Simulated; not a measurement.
# Mn2Ga2O6, PBEsol: a self-consistent calculation at fixed positions

Program: an electronic-structure code (development build), plane waves with its own PAW datasets. The cell is a known structure type with other elements put in, then strained and with its atoms displaced. It was generated, and needn't be a real material.

## Input

Lengths are in Å, energies in eV and positions fractional. Keys for the starting density, mixing and convergence are left out.

```yaml
crystal:
  lattice:
    - [5.090919, 0.080729, -0.122189]
    - [-2.475547, 4.434122, 0.124556]
    - [-0.174169, -2.906487, 5.343582]
  atoms:
    - { symbol: Mn, position: [0.965954, 0.018259, 0.99755] }
    - { symbol: Mn, position: [0.536577, 0.99719, 0.508695] }
    - { symbol: Ga, position: [0.252385, 0.501318, 0.743564] }
    - { symbol: Ga, position: [0.727675, 0.474081, 0.259489] }
    - { symbol: O, position: [0.565649, 0.493263, 0.747571] }
    - { symbol: O, position: [0.233289, 0.804365, 0.760569] }
    - { symbol: O, position: [0.955192, 0.188927, 0.756061] }
    - { symbol: O, position: [0.461389, 0.539914, 0.27492] }
    - { symbol: O, position: [0.730101, 0.180562, 0.250623] }
    - { symbol: O, position: [0.047784, 0.801313, 0.253319] }
kpoints:
  mp_grid: { grid: [4, 5, 4], shift: [0.0, 0.5, 0.5] }
magnetization:
  spin_polarized: false
scf:
  occupations: { method: gaussian, width: 0.1968 }
  lower_state_search: "off"
hamiltonian:
  pseudopotentials: { kind: paw }
  xc: pbesol
basis:
  ecutwfc: 420
```

## Result

- Free energy: -18577.0362 eV per cell, -1857.7036 eV per atom (its zero depends on the PAW datasets)
- Energy extrapolated to zero smearing: -18576.8710 eV per cell
- Valence electrons: 92
- k-points at the start of the run: 40
- Spin: not polarised

Electrons near each atom are the smooth valence density's integral over a sphere (radii in Å: Mn 1.40, Ga 1.40, O 0.95). The spheres may overlap, only waves up to 11 Å⁻¹ are summed, and the values aren't ionic charges.

| Atom | Electrons |
|---|---|
| Mn 1 | 14.07 |
| Mn 2 | 14.13 |
| Ga 3 | 15.36 |
| Ga 4 | 15.80 |
| O 5 | 5.73 |
| O 6 | 5.78 |
| O 7 | 5.78 |
| O 8 | 5.83 |
| O 9 | 5.92 |
| O 10 | 5.63 |

Long-wave Fourier components of the smooth valence density, as its integral over the cell times exp(-iG·r), in electrons:

| h k l | d, Å | Re | Im |
|---|---|---|---|
| 0 0 1 | 5.380 | -1.61 | 0.95 |
| 1 0 0 | 4.289 | -1.53 | 5.93 |
| 0 1 -1 | 4.277 | 2.10 | -1.93 |
| 1 -1 0 | 4.269 | -0.20 | 6.28 |
| 1 0 -1 | 3.966 | 0.00 | -2.67 |
| 0 1 0 | 3.961 | 0.60 | -1.21 |
| 1 -1 1 | 3.749 | -0.84 | 1.54 |
| 1 -1 -1 | 3.047 | 38.6 | 0.23 |
| 1 0 1 | 2.958 | 41.7 | 1.52 |
| 0 1 -2 | 2.952 | 40.3 | 1.19 |
| 0 0 2 | 2.690 | -22.4 | 1.83 |
| 1 0 -2 | 2.655 | 1.89 | 3.09 |
| 0 1 1 | 2.655 | 1.41 | -1.04 |
| 1 1 -1 | 2.609 | 23.2 | 1.07 |

This state isn't known to be the ground state.
